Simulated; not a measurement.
# TiSe2Li, ωPBEh: a self-consistent calculation at fixed positions

Program: an electronic-structure code (development build), plane waves with its own PAW datasets. The cell is a known structure type with other elements put in, then strained and with its atoms displaced. It was generated, and needn't be a real material.

## Input

Lengths are in Å, energies in eV and positions fractional. Keys for the starting density, mixing and convergence are left out.

```yaml
crystal:
  lattice:
    - [3.57585, -0.013987, 0.017631]
    - [-1.800038, 2.875837, -0.03758]
    - [0.029484, -0.055542, 5.897653]
  atoms:
    - { symbol: Ti, position: [0.995897, 0.019143, 0.987309], spin: 1.0 }
    - { symbol: Se, position: [0.324133, 0.666447, 0.248027], spin: 0.0 }
    - { symbol: Se, position: [0.65821, 0.33638, 0.748203], spin: 0.0 }
    - { symbol: Li, position: [0.982923, 0.996941, 0.499712], spin: 0.0 }
kpoints:
  mp_grid: { grid: [4, 4, 2], shift: [0, 0, 0] }
magnetization:
  spin_polarized: true
scf:
  occupations: { method: gaussian, width: 0.0106 }
hamiltonian:
  pseudopotentials: { kind: paw }
  xc: wpbeh
basis:
  ecutwfc: 420
```

## Result

The hybrid ran on the mesh above. Its free energy and density were then corrected to a 6×6×3 mesh, by adding the change that a PBE run showed between the two meshes.

- Free energy: -13649.6128 eV per cell, -3412.4032 eV per atom (its zero depends on the PAW datasets)
- Valence electrons: 47
- k-points at the start of the run: 20
- Spin: collinear
- Total spin moment of the cell: about 0.3 μB

Electrons near each atom are the smooth valence density's integral over a sphere (radii in Å: Ti 1.40, Se 1.40, Li 1.40). The spheres may overlap, only waves up to 11 Å⁻¹ are summed, and the values aren't ionic charges. The spin moments are the program's own, from other spheres that don't overlap.

| Atom | Electrons | Spin moment, μB |
|---|---|---|
| Ti 1 | 11.31 | 0.19 |
| Se 2 | 15.37 | -0.01 |
| Se 3 | 15.45 | -0.01 |
| Li 4 | 3.32 | 0.00 |

Long-wave Fourier components of the smooth valence density, as the integral over the cell of the density times exp(-iG·r), in electrons:

| h k l | d, Å | Re | Im |
|---|---|---|---|
| 0 0 1 | 5.897 | 7.72 | 0.80 |
| 1 -1 0 | 3.045 | -1.69 | 0.54 |
| 1 0 0 | 3.024 | -1.73 | -0.21 |
| 0 0 2 | 2.948 | -12.8 | 0.63 |
| 0 1 0 | 2.868 | -2.01 | -0.71 |
| 1 -1 1 | 2.727 | 22.6 | 2.71 |
| 1 0 -1 | 2.693 | 22.4 | 0.22 |
| 1 0 1 | 2.688 | -12.7 | -0.68 |
| 1 -1 -1 | 2.686 | -12.8 | -0.64 |
| 0 1 -1 | 2.599 | -12.4 | -0.97 |
| 0 1 1 | 2.560 | 21.3 | -0.25 |
| 1 -1 2 | 2.138 | 14.7 | 2.44 |
| 1 0 -2 | 2.113 | 14.8 | -0.27 |
| 1 0 2 | 2.109 | 14.6 | 1.73 |

This state isn't known to be the ground state. The atoms' spin moments are those before the correction to the finer mesh.
